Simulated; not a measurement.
# Al4, PBEsol: a self-consistent calculation at fixed positions

Program: an electronic-structure code (development build), plane waves with its own PAW datasets. The cell is disordered. It was generated, and needn't be a real material.

## Input

Lengths are in Å, energies in eV and positions fractional. Keys for the starting density, mixing and convergence are left out.

```yaml
crystal:
  lattice:
    - [3.382177, -0.610589, 0.128199]
    - [0.477403, 4.417251, -0.016346]
    - [-0.351424, 0.021504, 4.662355]
  atoms:
    - { symbol: Al, position: [0.274753, 0.178599, 0.080911] }
    - { symbol: Al, position: [0.505362, 0.91899, 0.561668] }
    - { symbol: Al, position: [0.961256, 0.42429, 0.528912] }
    - { symbol: Al, position: [0.813409, 0.675038, 0.026537] }
kpoints:
  mp_grid: { grid: [5, 4, 4], shift: [0.5, 0.0, 0.5] }
magnetization:
  spin_polarized: false
scf:
  occupations: { method: gaussian, width: 0.1508 }
  lower_state_search: "off"
hamiltonian:
  pseudopotentials: { kind: paw }
  xc: pbesol
basis:
  ecutwfc: 420
```

## Result

- Free energy: -2097.3594 eV per cell, -524.3399 eV per atom (its zero depends on the PAW datasets)
- Energy extrapolated to zero smearing: -2097.3501 eV per cell
- Valence electrons: 12
- k-points at the start of the run: 40
- Spin: not polarised

Electrons near each atom are the smooth valence density's integral over a sphere (radii in Å: Al 1.40). The spheres may overlap, only waves up to 11 Å⁻¹ are summed, and the values aren't ionic charges.

| Atom | Electrons |
|---|---|
| Al 1 | 2.08 |
| Al 2 | 2.09 |
| Al 3 | 2.13 |
| Al 4 | 2.12 |

Long-wave Fourier components of the smooth valence density, as its integral over the cell times exp(-iG·r), in electrons:

| h k l | d, Å | Re | Im |
|---|---|---|---|
| 0 0 1 | 4.672 | -0.08 | -0.15 |
| 0 1 0 | 4.432 | -0.05 | 0.03 |
| 1 0 0 | 3.428 | 0.19 | 0.19 |
| 0 1 -1 | 3.231 | 0.27 | 0.05 |
| 0 1 1 | 3.200 | -0.26 | 0.09 |
| 1 0 -1 | 2.816 | 0.27 | 0.00 |
| 1 -1 0 | 2.810 | -0.13 | -0.21 |
| 1 0 1 | 2.715 | -0.07 | -0.15 |
| 1 1 0 | 2.623 | -0.76 | -0.31 |
| 1 -1 -1 | 2.435 | 0.28 | -0.08 |
| 1 -1 1 | 2.382 | 0.09 | -0.10 |
| 0 0 2 | 2.336 | -0.04 | 0.03 |
| 1 1 -1 | 2.322 | 0.03 | -0.02 |
| 1 1 1 | 2.253 | 0.00 | -0.04 |

This state isn't known to be the ground state.
